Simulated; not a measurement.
# Lu2N2, r2SCAN: a self-consistent calculation at fixed positions

Program: an electronic-structure code (development build), plane waves with its own PAW datasets. The cell is disordered. It was generated, and needn't be a real material.

## Input

Lengths are in Å, energies in eV and positions fractional. Keys for the starting density, mixing and convergence are left out.

```yaml
crystal:
  lattice:
    - [3.84957, -0.476527, 0.500563]
    - [0.735181, 3.513736, -1.244798]
    - [0.556089, 0.227229, 4.235776]
  atoms:
    - { symbol: Lu, position: [0.393786, 0.671658, 0.661398] }
    - { symbol: Lu, position: [0.027102, 0.311988, 0.165195] }
    - { symbol: "N", position: [0.799654, 0.767899, 0.978724] }
    - { symbol: "N", position: [0.893204, 0.985579, 0.623288] }
kpoints:
  mp_grid: { grid: [5, 5, 5], shift: [0.5, 0.0, 0.5] }
magnetization:
  spin_polarized: false
scf:
  occupations: { method: fermi_dirac }
  lower_state_search: "off"
hamiltonian:
  pseudopotentials: { kind: paw }
  xc: r2scan
basis:
  ecutwfc: 500
```

## Result

- Free energy: -30256.5396 eV per cell, -7564.1349 eV per atom (its zero depends on the PAW datasets)
- Energy extrapolated to zero smearing: -30256.5025 eV per cell
- Valence electrons: 60
- k-points at the start of the run: 63
- Spin: not polarised

Electrons near each atom are the smooth valence density's integral over a sphere (radii in Å: Lu 1.40, N 1.02). The spheres may overlap, only waves up to 11 Å⁻¹ are summed, and the values aren't ionic charges.

| Atom | Electrons |
|---|---|
| Lu 1 | 23.23 |
| Lu 2 | 23.13 |
| N 3 | 4.79 |
| N 4 | 4.73 |

Long-wave Fourier components of the smooth valence density, as the integral over the cell of the density times exp(-iG·r), in electrons:

| h k l | d, Å | Re | Im |
|---|---|---|---|
| 0 0 1 | 3.993 | 0.75 | 3.09 |
| 1 0 0 | 3.768 | 8.12 | -8.88 |
| 0 1 0 | 3.659 | -11.9 | 3.41 |
| 1 0 1 | 3.197 | 20.2 | -18.8 |
| 0 1 -1 | 3.150 | 26.9 | -14.5 |
| 1 1 0 | 2.774 | 5.81 | -17.0 |
| 1 -1 1 | 2.573 | -0.19 | 0.50 |
| 1 -1 0 | 2.498 | -0.86 | 30.8 |
| 1 0 -1 | 2.436 | 8.79 | 26.0 |
| 0 1 1 | 2.397 | -24.2 | -10.6 |
| 1 1 -1 | 2.286 | -7.67 | -21.9 |
| 1 1 1 | 2.270 | -21.0 | 15.1 |
| 1 0 2 | 1.998 | -9.03 | 2.97 |
| 0 0 2 | 1.997 | -9.57 | -23.7 |

This state isn't known to be the ground state.
